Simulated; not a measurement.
# Ge2KZn2, PBE: a self-consistent calculation at fixed positions

Program: an electronic-structure code (development build), plane waves with its own PAW datasets. The cell is a known structure type with other elements put in, at an estimated volume. It was generated, and needn't be a real material.

## Input

Lengths are in Å, energies in eV and positions fractional. Keys for the starting density, mixing and convergence are left out.

```yaml
crystal:
  lattice:
    - [0.0, 4.31703, 0.0]
    - [4.31703, 0.0, 0.0]
    - [2.158515, 2.158515, -5.562918]
  atoms:
    - { symbol: Ge, position: [0.386, 0.386, 0.228] }
    - { symbol: Ge, position: [0.614, 0.614, 0.772] }
    - { symbol: K, position: [0.0, 0.0, 0.0] }
    - { symbol: Zn, position: [0.75, 0.25, 0.5] }
    - { symbol: Zn, position: [0.25, 0.75, 0.5] }
kpoints:
  mp_grid: { grid: [5, 5, 3], shift: [0.5, 0.5, 0.0] }
magnetization:
  spin_polarized: false
scf:
  occupations: { method: fermi_dirac, width: 0.0332 }
  lower_state_search: "off"
hamiltonian:
  pseudopotentials: { kind: paw }
  xc: pbe
basis:
  ecutwfc: 420
```

## Result

- Free energy: -16766.2523 eV per cell, -3353.2505 eV per atom (its zero depends on the PAW datasets)
- Energy extrapolated to zero smearing: -16766.2480 eV per cell
- Valence electrons: 61
- k-points at the start of the run: 24
- Spin: not polarised

Electrons near each atom are the smooth valence density's integral over a sphere (radii in Å: Ge 1.40, K 1.40, Zn 1.40). The spheres may overlap, only waves up to 11 Å⁻¹ are summed, and the values aren't ionic charges.

| Atom | Electrons |
|---|---|
| Ge 1 | 12.97 |
| Ge 2 | 12.97 |
| K 3 | 7.90 |
| Zn 4 | 11.21 |
| Zn 5 | 11.21 |

Long-wave Fourier components of the smooth valence density, as its integral over the cell times exp(-iG·r), in electrons:

| h k l | d, Å | Re | Im |
|---|---|---|---|
| 0 0 1 | 5.563 | -10.5 | 0.00 |
| 0 1 0 | 4.025 | -10.6 | 0.00 |
| 0 1 1 | 4.025 | -10.6 | 0.00 |
| 1 0 0 | 4.025 | -10.6 | 0.00 |
| 1 0 1 | 4.025 | -10.6 | 0.00 |
| 1 1 1 | 3.053 | 7.58 | 0.00 |
| 1 -1 0 | 3.053 | 7.57 | 0.00 |
| 0 1 2 | 2.813 | 15.0 | 0.00 |
| 0 1 -1 | 2.813 | 15.0 | 0.00 |
| 1 0 2 | 2.813 | 15.0 | 0.00 |
| 1 0 -1 | 2.813 | 15.0 | 0.00 |
| 0 0 2 | 2.781 | 2.90 | 0.00 |
| 1 1 0 | 2.676 | 22.7 | 0.00 |
| 1 1 2 | 2.676 | 22.7 | 0.00 |

This state isn't known to be the ground state.
